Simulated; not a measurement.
# Hf4CuSi4, HSE06: a self-consistent calculation at fixed positions

Program: an electronic-structure code (development build), plane waves with its own PAW datasets. The cell is strained, with displaced atoms. It was generated, and needn't be a real material.

## Input

Lengths are in Å, energies in eV and positions fractional. Keys for the starting density, mixing and convergence are left out.

```yaml
crystal:
  lattice:
    - [-0.00523, 3.717534, -0.001399]
    - [4.818277, -1.865527, 0.000522]
    - [-1.890145, 1.864452, -8.117846]
  atoms:
    - { symbol: Hf, position: [0.145989, 0.820181, 0.609175] }
    - { symbol: Hf, position: [0.885244, 0.153833, 0.392034] }
    - { symbol: Hf, position: [0.775123, 0.389443, 0.835606] }
    - { symbol: Hf, position: [0.197783, 0.65534, 0.183094] }
    - { symbol: Cu, position: [0.949455, 0.986382, 0.984221] }
    - { symbol: Si, position: [0.406558, 0.381479, 0.594919] }
    - { symbol: Si, position: [0.604137, 0.639499, 0.401175] }
    - { symbol: Si, position: [0.456588, 0.788741, 0.86456] }
    - { symbol: Si, position: [0.509712, 0.226073, 0.131685] }
kpoints:
  mp_grid: { grid: [3, 2, 1], shift: [0, 0, 0] }
magnetization:
  spin_polarized: false
scf:
  occupations: { method: gaussian, width: 0.1606 }
hamiltonian:
  pseudopotentials: { kind: paw }
  xc: hse06
basis:
  ecutwfc: 420
```

## Result

The hybrid ran on the mesh above. Its free energy and density were then corrected to a 5×4×3 mesh, by adding the change that a PBE run showed between the two meshes.

- Free energy: -72061.2191 eV per cell, -8006.8021 eV per atom (its zero depends on the PAW datasets)
- Valence electrons: 139
- k-points at the start of the run: 4
- Spin: not polarised

Electrons near each atom are the smooth valence density's integral over a sphere (radii in Å: Hf 1.40, Cu 1.40, Si 1.40). The spheres may overlap, only waves up to 11 Å⁻¹ are summed, and the values aren't ionic charges.

| Atom | Electrons |
|---|---|
| Hf 1 | 24.20 |
| Hf 2 | 24.16 |
| Hf 3 | 24.04 |
| Hf 4 | 24.07 |
| Cu 5 | 19.16 |
| Si 6 | 4.00 |
| Si 7 | 4.16 |
| Si 8 | 4.01 |
| Si 9 | 3.66 |

Long-wave Fourier components of the smooth valence density, as its integral over the cell times exp(-iG·r), in electrons:

| h k l | d, Å | Re | Im |
|---|---|---|---|
| 0 0 1 | 8.117 | 1.68 | 0.61 |
| 0 1 0 | 4.691 | 7.24 | 7.50 |
| 0 1 -1 | 4.530 | -13.0 | 3.45 |
| 0 0 2 | 4.059 | 1.97 | 5.97 |
| 0 1 1 | 3.713 | -6.27 | -2.80 |
| 0 1 -2 | 3.484 | -16.8 | -4.44 |
| 1 -1 1 | 3.443 | 41.1 | -1.21 |
| 1 0 0 | 3.436 | 43.9 | 2.85 |
| 1 -1 0 | 3.326 | -25.8 | -1.91 |
| 1 0 1 | 3.322 | -15.0 | 5.47 |
| 1 -1 2 | 3.033 | 8.53 | 15.8 |
| 1 0 -1 | 3.026 | 12.5 | 11.2 |
| 1 -1 -1 | 2.809 | -25.2 | -3.50 |
| 1 0 2 | 2.808 | -38.6 | 10.1 |

This state isn't known to be the ground state.
